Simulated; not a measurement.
# LaAu, a composed functional with spin-orbit coupling: a self-consistent calculation at fixed positions

Program: an electronic-structure code (development build), plane waves with its own PAW datasets. The cell is a known structure type with other elements put in, then strained and with its atoms displaced. It was generated, and needn't be a real material.

## Input

Lengths are in Å, energies in eV and positions fractional. Keys for the starting density, mixing and convergence are left out.

```yaml
crystal:
  lattice:
    - [3.71472, -0.008756, -0.009155]
    - [-0.008756, 3.725121, 0.027671]
    - [-0.009155, 0.027671, 3.671282]
  atoms:
    - { symbol: La, position: [0.553077, 0.511814, 0.536073] }
    - { symbol: Au, position: [0.970978, 0.013992, 0.951881] }
kpoints:
  mp_grid: { grid: [3, 3, 3], shift: [0, 0, 0] }
magnetization:
  noncollinear: true
  spin_orbit: true
scf:
  occupations: { method: cold, width: 0.038 }
hamiltonian:
  pseudopotentials: { kind: paw_fr }
  xc: { exchange: pbe, correlation: pbe, exx: { coeff: 0.396 } }
basis:
  ecutwfc: 420
```

## Result

The hybrid ran on the mesh above. Its free energy and density were then corrected to a 5×5×5 mesh, by adding the change that a PBE run showed between the two meshes.

- Free energy: -19399.8987 eV per cell, -9699.9494 eV per atom (its zero depends on the PAW datasets)
- Valence electrons: 30
- k-points at the start of the run: 14
- Spin: spinor wavefunctions, with every site's spin moment under 0.01 μB

Electrons near each atom are the smooth valence density's integral over a sphere (radii in Å: La 1.40, Au 1.40). The spheres may overlap, only waves up to 11 Å⁻¹ are summed, and the values aren't ionic charges.

| Atom | Electrons |
|---|---|
| La 1 | 8.22 |
| Au 2 | 18.01 |

Long-wave Fourier components of the smooth valence density, as its integral over the cell times exp(-iG·r), in electrons:

| h k l | d, Å | Re | Im |
|---|---|---|---|
| 0 1 0 | 3.725 | 8.38 | -0.82 |
| 1 0 0 | 3.715 | 8.49 | 4.31 |
| 0 0 1 | 3.671 | 7.92 | 5.31 |
| 1 -1 0 | 2.636 | 12.9 | 1.99 |
| 0 1 1 | 2.634 | 13.0 | 1.31 |
| 1 1 0 | 2.624 | 13.0 | -0.22 |
| 1 0 -1 | 2.618 | 13.2 | -1.55 |
| 1 0 1 | 2.605 | 11.5 | 3.19 |
| 0 1 -1 | 2.595 | 12.3 | -3.42 |
| 1 -1 -1 | 2.156 | 5.94 | -0.19 |
| 1 1 1 | 2.142 | 5.62 | 4.14 |
| 1 1 -1 | 2.128 | 5.71 | -1.26 |
| 1 -1 1 | 2.127 | 4.81 | 5.04 |
| 0 2 0 | 1.862 | 7.00 | -1.22 |

This state isn't known to be the ground state.
